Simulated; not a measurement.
# TlN3H9, r2SCAN: a self-consistent calculation at fixed positions

Program: an electronic-structure code (development build), plane waves with its own PAW datasets. The system is an isolated atom, molecule or cluster in a periodic box.

## Input

Lengths are in Å, energies in eV and positions fractional. Keys for the starting density, mixing and convergence are left out.

```yaml
crystal:
  lattice:
    - [13.986186, 0.0, 0.0]
    - [0.0, 12.750692, 0.0]
    - [0.0, 0.0, 12.523242]
  atoms:
    - { symbol: Tl, position: [0.497706102, 0.445548057, 0.516830276] }
    - { symbol: "N", position: [0.617219947, 0.424851162, 0.424233143] }
    - { symbol: H, position: [0.6202775, 0.482756286, 0.370927254] }
    - { symbol: H, position: [0.674416983, 0.42283955, 0.470708591] }
    - { symbol: H, position: [0.613056277, 0.357130808, 0.387727942] }
    - { symbol: "N", position: [0.387799332, 0.451100458, 0.419611282] }
    - { symbol: H, position: [0.394937665, 0.507291183, 0.363617081] }
    - { symbol: H, position: [0.37859053, 0.382462859, 0.379364829] }
    - { symbol: H, position: [0.325583017, 0.466681871, 0.459696521] }
    - { symbol: "N", position: [0.509382965, 0.582363399, 0.584535664] }
    - { symbol: H, position: [0.523364936, 0.642869192, 0.527412159] }
    - { symbol: H, position: [0.456013137, 0.607525703, 0.632943771] }
    - { symbol: H, position: [0.570665764, 0.592210501, 0.636382919] }
kpoints:
  mp_grid: { grid: [1, 1, 1], shift: [0.0, 0.0, 0.0] }
magnetization:
  spin_polarized: false
scf:
  occupations: { method: fermi_dirac, width: 0.0106 }
  lower_state_search: "off"
hamiltonian:
  pseudopotentials: { kind: paw }
  xc: r2scan
basis:
  ecutwfc: 500
```

## Result

- Free energy: -12752.4154 eV per cell, -980.9550 eV per atom (its zero depends on the PAW datasets)
- Energy extrapolated to zero smearing: -12752.4080 eV per cell
- Valence electrons: 37
- k-points at the start of the run: 1
- Spin: not polarised

Electrons near each atom are the smooth valence density's integral over a sphere (radii in Å: Tl 1.40, N 1.02, H 0.66). The spheres may overlap, only waves up to 11 Å⁻¹ are summed, and the values aren't ionic charges.

| Atom | Electrons |
|---|---|
| Tl 1 | 12.06 |
| N 2 | 5.68 |
| H 3 | 0.99 |
| H 4 | 1.01 |
| H 5 | 1.03 |
| N 6 | 5.64 |
| H 7 | 0.98 |
| H 8 | 0.95 |
| H 9 | 0.94 |
| N 10 | 5.54 |
| H 11 | 0.86 |
| H 12 | 0.96 |
| H 13 | 0.84 |

Long-wave Fourier components of the smooth valence density, as its integral over the cell times exp(-iG·r), in electrons:

| h k l | d, Å | Re | Im |
|---|---|---|---|
| 1 0 0 | 13.986 | -31.5 | 0.55 |
| 0 1 0 | 12.751 | -32.0 | -5.68 |
| 0 0 1 | 12.523 | -31.9 | -2.23 |
| 1 1 0 | 9.423 | 27.7 | 4.00 |
| 1 -1 0 | 9.423 | 26.8 | -4.22 |
| 1 0 1 | 9.330 | 27.0 | -0.20 |
| 1 0 -1 | 9.330 | 27.7 | -0.80 |
| 0 1 1 | 8.935 | 23.7 | 7.56 |
| 0 1 -1 | 8.935 | 31.8 | 3.24 |
| 1 1 1 | 7.529 | -20.6 | -4.83 |
| 1 1 -1 | 7.529 | -27.9 | -2.98 |
| 1 -1 1 | 7.529 | -26.2 | 4.15 |
| 1 -1 -1 | 7.529 | -20.5 | 4.16 |
| 2 0 0 | 6.993 | 19.1 | -0.72 |

This state isn't known to be the ground state.
